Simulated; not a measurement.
# Pb2Ni2F12, r2SCAN: a self-consistent calculation at fixed positions

Program: an electronic-structure code (development build), plane waves with its own PAW datasets. The cell is a slab in vacuum. It was generated, and needn't be a real material.

## Input

Lengths are in Å, energies in eV and positions fractional. Keys for the starting density, mixing and convergence are left out.

```yaml
crystal:
  lattice:
    - [5.240412, 0.0, 0.0]
    - [-2.573882, 4.963647, 0.0]
    - [0.0, 0.0, 24.64595567]
  atoms:
    - { symbol: Pb, position: [0.75842, 0.309891, 0.44210487] }
    - { symbol: Pb, position: [0.143843, 0.006768, 0.61396224] }
    - { symbol: Ni, position: [0.031485, 0.922761, 0.34753746] }
    - { symbol: Ni, position: [0.430955, 0.686766, 0.51808804] }
    - { symbol: F, position: [0.740194, 0.627204, 0.39543569] }
    - { symbol: F, position: [0.145007, 0.378419, 0.56304365] }
    - { symbol: F, position: [0.268287, 0.740889, 0.34488417] }
    - { symbol: F, position: [0.61776, 0.448106, 0.50741271] }
    - { symbol: F, position: [0.167698, 0.511824, 0.45701579] }
    - { symbol: F, position: [0.545053, 0.241705, 0.63210944] }
    - { symbol: F, position: [0.717757, 0.985316, 0.48326451] }
    - { symbol: F, position: [0.070792, 0.667941, 0.65511583] }
    - { symbol: F, position: [0.886372, 0.183599, 0.36457999] }
    - { symbol: F, position: [0.233998, 0.883644, 0.54281924] }
    - { symbol: F, position: [0.303567, 0.092137, 0.4080699] }
    - { symbol: F, position: [0.668362, 0.768769, 0.58960675] }
kpoints:
  mp_grid: { grid: [4, 4, 1], shift: [0.5, 0.0, 0.0] }
magnetization:
  spin_polarized: false
scf:
  occupations: { method: gaussian, width: 0.0104 }
  lower_state_search: "off"
hamiltonian:
  pseudopotentials: { kind: paw }
  xc: r2scan
efield:
  axis: 3
  dipole_correction: true
basis:
  ecutwfc: 500
```

## Result

- Free energy: -45240.8716 eV per cell, -2827.5545 eV per atom (its zero depends on the PAW datasets)
- Energy extrapolated to zero smearing: -45240.8712 eV per cell
- Valence electrons: 148
- k-points at the start of the run: 8
- Spin: not polarised

Electrons near each atom are the smooth valence density's integral over a sphere (radii in Å: Pb 1.40, Ni 1.38, F 0.96). The spheres may overlap, only waves up to 11 Å⁻¹ are summed, and the values aren't ionic charges.

| Atom | Electrons |
|---|---|
| Pb 1 | 12.18 |
| Pb 2 | 12.10 |
| Ni 3 | 17.30 |
| Ni 4 | 17.78 |
| F 5 | 6.68 |
| F 6 | 6.63 |
| F 7 | 6.62 |
| F 8 | 6.72 |
| F 9 | 6.77 |
| F 10 | 6.69 |
| F 11 | 6.77 |
| F 12 | 6.66 |
| F 13 | 6.68 |
| F 14 | 6.76 |
| F 15 | 6.66 |
| F 16 | 6.63 |

Long-wave Fourier components of the smooth valence density, as its integral over the cell times exp(-iG·r), in electrons:

| h k l | d, Å | Re | Im |
|---|---|---|---|
| 0 0 1 | 24.646 | -120 | -10.6 |
| 0 0 2 | 12.323 | 54.1 | 10.9 |
| 0 0 3 | 8.215 | 5.39 | -0.21 |
| 0 0 4 | 6.162 | -26.2 | -12.2 |
| 0 1 0 | 4.964 | 9.25 | 17.9 |
| 0 0 5 | 4.929 | 8.60 | 15.7 |
| 0 1 1 | 4.866 | -1.54 | -20.5 |
| 0 1 -1 | 4.866 | -2.61 | -5.38 |
| 1 0 0 | 4.652 | 7.61 | -11.1 |
| 1 -1 0 | 4.616 | -0.03 | -6.99 |
| 0 1 2 | 4.604 | -9.97 | 9.30 |
| 0 1 -2 | 4.604 | -17.7 | -2.89 |
| 1 0 1 | 4.571 | 7.53 | -5.48 |
| 1 0 -1 | 4.571 | -4.28 | 19.2 |

This state isn't known to be the ground state.
